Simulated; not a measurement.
# Cs2InAgBr6, PBE: a self-consistent calculation at fixed positions

Program: an electronic-structure code (development build), plane waves with its own PAW datasets. The cell is a known structure type with other elements put in, then strained and with its atoms displaced. It was generated, and needn't be a real material.

## Input

Lengths are in Å, energies in eV and positions fractional. Keys for the starting density, mixing and convergence are left out.

```yaml
crystal:
  lattice:
    - [-0.053129, 5.257967, 5.475514]
    - [5.368476, -0.000893, 5.423277]
    - [5.394354, 5.231608, -0.02677]
  atoms:
    - { symbol: Cs, position: [0.199763, 0.265014, 0.257828] }
    - { symbol: Cs, position: [0.739275, 0.755976, 0.737347] }
    - { symbol: In, position: [0.00931, 0.971622, 0.024686] }
    - { symbol: Ag, position: [0.510396, 0.497142, 0.523505] }
    - { symbol: Br, position: [0.748177, 0.28274, 0.214248] }
    - { symbol: Br, position: [0.24247, 0.752389, 0.271698] }
    - { symbol: Br, position: [0.252295, 0.746208, 0.764678] }
    - { symbol: Br, position: [0.766236, 0.218012, 0.782415] }
    - { symbol: Br, position: [0.223867, 0.213591, 0.737891] }
    - { symbol: Br, position: [0.751557, 0.751184, 0.228684] }
kpoints:
  mp_grid: { grid: [3, 3, 3], shift: [0.0, 0.5, 0.0] }
magnetization:
  spin_polarized: false
scf:
  occupations: { method: fermi_dirac }
  lower_state_search: "off"
hamiltonian:
  pseudopotentials: { kind: paw }
  xc: pbe
basis:
  ecutwfc: 420
```

## Result

- Free energy: -41239.5389 eV per cell, -4123.9539 eV per atom (its zero depends on the PAW datasets)
- Energy extrapolated to zero smearing: -41239.5382 eV per cell
- Valence electrons: 92
- k-points at the start of the run: 14
- Spin: not polarised

Electrons near each atom are the smooth valence density's integral over a sphere (radii in Å: Cs 1.40, In 1.40, Ag 1.40, Br 1.40). The spheres may overlap, only waves up to 11 Å⁻¹ are summed, and the values aren't ionic charges.

| Atom | Electrons |
|---|---|
| Cs 1 | 6.69 |
| Cs 2 | 6.69 |
| In 3 | 11.53 |
| Ag 4 | 17.94 |
| Br 5 | 6.11 |
| Br 6 | 6.16 |
| Br 7 | 6.16 |
| Br 8 | 6.18 |
| Br 9 | 6.15 |
| Br 10 | 6.14 |

Long-wave Fourier components of the smooth valence density, as its integral over the cell times exp(-iG·r), in electrons:

| h k l | d, Å | Re | Im |
|---|---|---|---|
| 1 0 0 | 6.250 | -2.63 | 0.86 |
| 0 0 1 | 6.209 | -4.26 | 0.93 |
| 0 1 0 | 6.172 | -5.28 | 1.97 |
| 1 1 1 | 6.170 | -3.51 | 3.42 |
| 1 1 0 | 5.462 | 25.9 | -3.34 |
| 0 1 1 | 5.407 | 25.0 | 0.48 |
| 1 0 1 | 5.245 | 24.9 | -3.48 |
| 1 0 -1 | 3.871 | 23.8 | 5.58 |
| 1 2 1 | 3.815 | 24.6 | -2.85 |
| 2 1 1 | 3.792 | 23.7 | -3.77 |
| 1 -1 0 | 3.775 | 23.4 | -1.14 |
| 0 1 -1 | 3.775 | 23.2 | 1.23 |
| 1 1 2 | 3.756 | 22.5 | -0.27 |
| 2 1 0 | 3.297 | -7.80 | 0.96 |

This state isn't known to be the ground state.
